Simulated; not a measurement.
# Br4AuLi2, r2SCAN: a self-consistent calculation at fixed positions

Program: an electronic-structure code (development build), plane waves with its own PAW datasets. The cell is a known structure type with other elements put in, at an estimated volume. It was generated, and needn't be a real material.

## Input

Lengths are in Å, energies in eV and positions fractional. Keys for the starting density, mixing and convergence are left out.

```yaml
crystal:
  lattice:
    - [6.745032, 0.0, 0.0]
    - [0.0, 6.745032, 0.0]
    - [0.0, 0.0, 3.922843]
  atoms:
    - { symbol: Br, position: [0.23323, 0.23323, 0.0] }
    - { symbol: Br, position: [0.76677, 0.23323, 0.0] }
    - { symbol: Br, position: [0.76677, 0.76677, 0.0] }
    - { symbol: Br, position: [0.23323, 0.76677, 0.0] }
    - { symbol: Au, position: [0.0, 0.0, 0.0] }
    - { symbol: Li, position: [0.5, 0.0, 0.5] }
    - { symbol: Li, position: [0.0, 0.5, 0.5] }
kpoints:
  mp_grid: { grid: [3, 3, 5], shift: [0.5, 0.5, 0.0] }
magnetization:
  spin_polarized: false
scf:
  occupations: { method: fermi_dirac }
  lower_state_search: "off"
hamiltonian:
  pseudopotentials: { kind: paw }
  xc: r2scan
basis:
  ecutwfc: 500
```

## Result

- Free energy: -24748.1311 eV per cell, -3535.4473 eV per atom (its zero depends on the PAW datasets)
- Energy extrapolated to zero smearing: -24748.1071 eV per cell
- Valence electrons: 53
- k-points at the start of the run: 9
- Spin: not polarised

Electrons near each atom are the smooth valence density's integral over a sphere (radii in Å: Br 1.40, Au 1.40, Li 1.40). The spheres may overlap, only waves up to 11 Å⁻¹ are summed, and the values aren't ionic charges.

| Atom | Electrons |
|---|---|
| Br 1 | 6.42 |
| Br 2 | 6.42 |
| Br 3 | 6.42 |
| Br 4 | 6.42 |
| Au 5 | 18.73 |
| Li 6 | 2.23 |
| Li 7 | 2.23 |

Long-wave Fourier components of the smooth valence density, as its integral over the cell times exp(-iG·r), in electrons:

| h k l | d, Å | Re | Im |
|---|---|---|---|
| 0 1 0 | 6.745 | 19.5 | 0.00 |
| 1 0 0 | 6.745 | 19.5 | 0.00 |
| 1 1 0 | 4.769 | 11.3 | 0.00 |
| 1 -1 0 | 4.769 | 11.3 | 0.00 |
| 0 0 1 | 3.923 | 26.9 | 0.00 |
| 0 1 1 | 3.391 | 14.3 | 0.00 |
| 0 1 -1 | 3.391 | 14.3 | 0.00 |
| 1 0 1 | 3.391 | 14.3 | 0.00 |
| 1 0 -1 | 3.391 | 14.3 | 0.00 |
| 0 2 0 | 3.373 | 2.82 | 0.00 |
| 2 0 0 | 3.373 | 2.82 | 0.00 |
| 1 1 1 | 3.030 | 15.3 | 0.00 |
| 1 1 -1 | 3.030 | 15.3 | 0.00 |
| 1 -1 1 | 3.030 | 15.3 | 0.00 |

This state isn't known to be the ground state.
